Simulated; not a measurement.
# Pt2ZnHg, PBE: a self-consistent calculation at fixed positions

Program: an electronic-structure code (development build), plane waves with its own PAW datasets. The cell is a known structure type with other elements put in, then strained and with its atoms displaced. It was generated, and needn't be a real material.

## Input

Lengths are in Å, energies in eV and positions fractional. Keys for the starting density, mixing and convergence are left out.

```yaml
crystal:
  lattice:
    - [2.839441, 0.001827, -0.000383]
    - [0.001827, 2.841881, 0.002446]
    - [-0.000957, 0.006107, 7.086078]
  atoms:
    - { symbol: Pt, position: [0.489721, 0.497204, 0.231608] }
    - { symbol: Pt, position: [0.504091, 0.49318, 0.770369] }
    - { symbol: Zn, position: [0.970176, 0.982943, 0.009666] }
    - { symbol: Hg, position: [0.024933, 0.012414, 0.511404] }
kpoints:
  mp_grid: { grid: [6, 6, 3], shift: [0.5, 0.5, 0.0] }
magnetization:
  spin_polarized: false
scf:
  occupations: { method: fermi_dirac }
  lower_state_search: "off"
hamiltonian:
  pseudopotentials: { kind: paw }
  xc: pbe
basis:
  ecutwfc: 420
```

## Result

- Free energy: -42178.7762 eV per cell, -10544.6940 eV per atom (its zero depends on the PAW datasets)
- Energy extrapolated to zero smearing: -42178.7583 eV per cell
- Valence electrons: 68
- k-points at the start of the run: 54
- Spin: not polarised

Electrons near each atom are the smooth valence density's integral over a sphere (radii in Å: Pt 1.40, Zn 1.40, Hg 1.40). The spheres may overlap, only waves up to 11 Å⁻¹ are summed, and the values aren't ionic charges.

| Atom | Electrons |
|---|---|
| Pt 1 | 17.24 |
| Pt 2 | 17.24 |
| Zn 3 | 11.80 |
| Hg 4 | 18.96 |

Long-wave Fourier components of the smooth valence density, as its integral over the cell times exp(-iG·r), in electrons:

| h k l | d, Å | Re | Im |
|---|---|---|---|
| 0 0 1 | 7.086 | -3.06 | 0.60 |
| 0 0 2 | 3.543 | -1.12 | -2.83 |
| 0 1 0 | 2.842 | -0.62 | -0.67 |
| 1 0 0 | 2.839 | -0.81 | -0.73 |
| 0 1 1 | 2.639 | -5.23 | 1.96 |
| 0 1 -1 | 2.636 | -5.92 | 1.29 |
| 1 0 -1 | 2.636 | -4.91 | 2.83 |
| 1 0 1 | 2.635 | -6.20 | 3.45 |
| 0 0 3 | 2.362 | -8.38 | 0.87 |
| 0 1 2 | 2.219 | 30.4 | -1.81 |
| 1 0 -2 | 2.216 | 30.3 | 2.44 |
| 1 0 2 | 2.215 | 29.9 | -2.10 |
| 0 1 -2 | 2.215 | 30.2 | 2.77 |
| 1 1 0 | 2.010 | 26.6 | 0.68 |

This state isn't known to be the ground state.
